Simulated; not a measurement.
# Mn2O8Ca4, r2SCAN: a self-consistent calculation at fixed positions

Program: an electronic-structure code (development build), plane waves with its own PAW datasets. The cell is a known structure type with other elements put in, at an estimated volume. It was generated, and needn't be a real material.

## Input

Lengths are in Å, energies in eV and positions fractional. Keys for the starting density, mixing and convergence are left out.

```yaml
crystal:
  lattice:
    - [5.5049086, 0.0, 0.0]
    - [0.0, 9.28195541, 0.0]
    - [0.0, 0.0, 3.12512101]
  atoms:
    - { symbol: Mn, position: [0.0, 0.0, 0.0] }
    - { symbol: Mn, position: [0.5, 0.5, 0.0] }
    - { symbol: O, position: [0.3631, 0.3097, 0.0] }
    - { symbol: O, position: [0.6369, 0.6903, 0.0] }
    - { symbol: O, position: [0.8631, 0.1903, 0.0] }
    - { symbol: O, position: [0.1369, 0.8097, 0.0] }
    - { symbol: Ca, position: [0.0718, 0.31768, 0.5] }
    - { symbol: Ca, position: [0.9282, 0.68232, 0.5] }
    - { symbol: Ca, position: [0.5718, 0.18232, 0.5] }
    - { symbol: Ca, position: [0.4282, 0.81768, 0.5] }
    - { symbol: O, position: [0.2257, 0.0502, 0.5] }
    - { symbol: O, position: [0.7743, 0.9498, 0.5] }
    - { symbol: O, position: [0.7257, 0.4498, 0.5] }
    - { symbol: O, position: [0.2743, 0.5502, 0.5] }
kpoints:
  mp_grid: { grid: [3, 2, 6], shift: [0.0, 0.0, 0.0] }
magnetization:
  spin_polarized: false
scf:
  occupations: { method: fermi_dirac }
  lower_state_search: "off"
hamiltonian:
  pseudopotentials: { kind: paw }
  xc: r2scan
basis:
  ecutwfc: 500
```

## Result

- Free energy: -19655.8028 eV per cell, -1403.9859 eV per atom (its zero depends on the PAW datasets)
- Energy extrapolated to zero smearing: -19655.5300 eV per cell
- Valence electrons: 118
- k-points at the start of the run: 16
- Spin: not polarised

Electrons near each atom are the smooth valence density's integral over a sphere (radii in Å: Mn 1.40, O 0.95, Ca 1.40). The spheres may overlap, only waves up to 11 Å⁻¹ are summed, and the values aren't ionic charges.

| Atom | Electrons |
|---|---|
| Mn 1 | 15.06 |
| Mn 2 | 15.06 |
| O 3 | 5.77 |
| O 4 | 5.77 |
| O 5 | 5.77 |
| O 6 | 5.77 |
| Ca 7 | 8.85 |
| Ca 8 | 8.85 |
| Ca 9 | 8.85 |
| Ca 10 | 8.85 |
| O 11 | 5.66 |
| O 12 | 5.66 |
| O 13 | 5.66 |
| O 14 | 5.66 |

Long-wave Fourier components of the smooth valence density, as its integral over the cell times exp(-iG·r), in electrons:

| h k l | d, Å | Re | Im |
|---|---|---|---|
| 1 1 0 | 4.735 | 22.2 | 0.00 |
| 1 -1 0 | 4.735 | 22.2 | 0.00 |
| 0 2 0 | 4.641 | 6.49 | 0.00 |
| 1 2 0 | 3.548 | 7.17 | 0.00 |
| 1 -2 0 | 3.548 | -7.17 | 0.00 |
| 0 0 1 | 3.125 | -2.63 | 0.00 |
| 2 0 0 | 2.752 | 13.3 | 0.00 |
| 1 3 0 | 2.697 | 28.4 | 0.00 |
| 1 -3 0 | 2.697 | 28.4 | 0.00 |
| 2 1 0 | 2.639 | -0.69 | 0.00 |
| 2 -1 0 | 2.639 | 0.69 | 0.00 |
| 1 1 1 | 2.608 | 27.8 | 0.00 |
| 1 1 -1 | 2.608 | 27.8 | 0.00 |
| 1 -1 1 | 2.608 | 27.8 | 0.00 |

This state isn't known to be the ground state.
